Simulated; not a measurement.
# NNiMn3, PBE: a self-consistent calculation at fixed positions

Program: an electronic-structure code (development build), plane waves with its own PAW datasets. The cell is a known structure type with other elements put in, at an estimated volume. It was generated, and needn't be a real material.

## Input

Lengths are in Å, energies in eV and positions fractional. Keys for the starting density, mixing and convergence are left out.

```yaml
crystal:
  lattice:
    - [3.966907, 0.0, 0.0]
    - [0.0, 3.966907, 0.0]
    - [0.0, 0.0, 3.966907]
  atoms:
    - { symbol: "N", position: [0.5, 0.5, 0.5] }
    - { symbol: Ni, position: [0.0, 0.0, 0.0] }
    - { symbol: Mn, position: [0.0, 0.5, 0.5] }
    - { symbol: Mn, position: [0.5, 0.0, 0.5] }
    - { symbol: Mn, position: [0.5, 0.5, 0.0] }
kpoints:
  mp_grid: { grid: [5, 5, 5], shift: [0.0, 0.0, 0.0] }
magnetization:
  spin_polarized: false
scf:
  occupations: { method: fermi_dirac, width: 0.0212 }
  lower_state_search: "off"
hamiltonian:
  pseudopotentials: { kind: paw }
  xc: pbe
basis:
  ecutwfc: 420
```

## Result

- Free energy: -17919.0636 eV per cell, -3583.8127 eV per atom (its zero depends on the PAW datasets)
- Energy extrapolated to zero smearing: -17919.0539 eV per cell
- Valence electrons: 68
- k-points at the start of the run: 10
- Spin: not polarised

Electrons near each atom are the smooth valence density's integral over a sphere (radii in Å: N 1.02, Ni 1.38, Mn 1.40). The spheres may overlap, only waves up to 11 Å⁻¹ are summed, and the values aren't ionic charges.

| Atom | Electrons |
|---|---|
| N 1 | 5.06 |
| Ni 2 | 17.32 |
| Mn 3 | 14.70 |
| Mn 4 | 14.70 |
| Mn 5 | 14.70 |

Long-wave Fourier components of the smooth valence density, as its integral over the cell times exp(-iG·r), in electrons:

| h k l | d, Å | Re | Im |
|---|---|---|---|
| 0 0 1 | 3.967 | -0.66 | 0.00 |
| 0 1 0 | 3.967 | -0.66 | 0.00 |
| 1 0 0 | 3.967 | -0.66 | 0.00 |
| 0 1 1 | 2.805 | 6.29 | 0.00 |
| 0 1 -1 | 2.805 | 6.29 | 0.00 |
| 1 0 1 | 2.805 | 6.29 | 0.00 |
| 1 0 -1 | 2.805 | 6.29 | 0.00 |
| 1 1 0 | 2.805 | 6.29 | 0.00 |
| 1 -1 0 | 2.805 | 6.29 | 0.00 |
| 1 1 1 | 2.290 | 34.4 | 0.00 |
| 1 1 -1 | 2.290 | 34.4 | 0.00 |
| 1 -1 1 | 2.290 | 34.4 | 0.00 |
| 1 -1 -1 | 2.290 | 34.4 | 0.00 |
| 0 0 2 | 1.984 | 34.6 | 0.00 |

This state isn't known to be the ground state.
